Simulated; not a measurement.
# V6Os2, PBE: a self-consistent calculation at fixed positions

Program: an electronic-structure code (development build), plane waves with its own PAW datasets. The cell is a known structure type with other elements put in, then strained and with its atoms displaced. It was generated, and needn't be a real material.

## Input

Lengths are in Å, energies in eV and positions fractional. Keys for the starting density, mixing and convergence are left out.

```yaml
crystal:
  lattice:
    - [5.012966, -0.013028, 0.024085]
    - [-0.013028, 4.918423, -0.028302]
    - [0.024085, -0.028302, 4.920816]
  atoms:
    - { symbol: V, position: [0.245664, 0.984433, 0.502427] }
    - { symbol: V, position: [0.494149, 0.746233, 0.010135] }
    - { symbol: V, position: [0.753951, 0.001372, 0.499633] }
    - { symbol: V, position: [0.505845, 0.239922, 0.003497] }
    - { symbol: V, position: [0.998359, 0.501863, 0.756318] }
    - { symbol: V, position: [0.004769, 0.505737, 0.251248] }
    - { symbol: Os, position: [0.00589, 0.003433, 0.996014] }
    - { symbol: Os, position: [0.499845, 0.510456, 0.505253] }
kpoints:
  mp_grid: { grid: [4, 4, 4], shift: [0.5, 0.5, 0.0] }
magnetization:
  spin_polarized: false
scf:
  occupations: { method: fermi_dirac }
  lower_state_search: "off"
hamiltonian:
  pseudopotentials: { kind: paw }
  xc: pbe
basis:
  ecutwfc: 420
```

## Result

- Free energy: -40245.3876 eV per cell, -5030.6734 eV per atom (its zero depends on the PAW datasets)
- Energy extrapolated to zero smearing: -40245.2635 eV per cell
- Valence electrons: 110
- k-points at the start of the run: 32
- Spin: not polarised

Electrons near each atom are the smooth valence density's integral over a sphere (radii in Å: V 1.40, Os 1.40). The spheres may overlap, only waves up to 11 Å⁻¹ are summed, and the values aren't ionic charges.

| Atom | Electrons |
|---|---|
| V 1 | 12.30 |
| V 2 | 12.31 |
| V 3 | 12.27 |
| V 4 | 12.28 |
| V 5 | 12.31 |
| V 6 | 12.29 |
| Os 7 | 14.85 |
| Os 8 | 14.83 |

Long-wave Fourier components of the smooth valence density, as its integral over the cell times exp(-iG·r), in electrons:

| h k l | d, Å | Re | Im |
|---|---|---|---|
| 1 0 0 | 5.013 | 0.57 | -0.71 |
| 0 0 1 | 4.920 | 0.33 | -0.05 |
| 0 1 0 | 4.918 | 0.41 | 2.07 |
| 1 0 1 | 3.529 | 2.06 | 0.34 |
| 1 -1 0 | 3.520 | 0.86 | 0.35 |
| 1 1 0 | 3.502 | 4.17 | -0.59 |
| 0 1 -1 | 3.499 | 1.91 | -1.79 |
| 1 0 -1 | 3.495 | 2.44 | -1.09 |
| 0 1 1 | 3.459 | 3.00 | -1.70 |
| 1 -1 1 | 2.883 | -0.13 | -0.19 |
| 1 1 -1 | 2.855 | -1.62 | -0.46 |
| 1 1 1 | 2.851 | -0.91 | 0.49 |
| 1 -1 -1 | 2.843 | -1.30 | -1.23 |
| 2 0 0 | 2.506 | 29.0 | -0.84 |

This state isn't known to be the ground state.
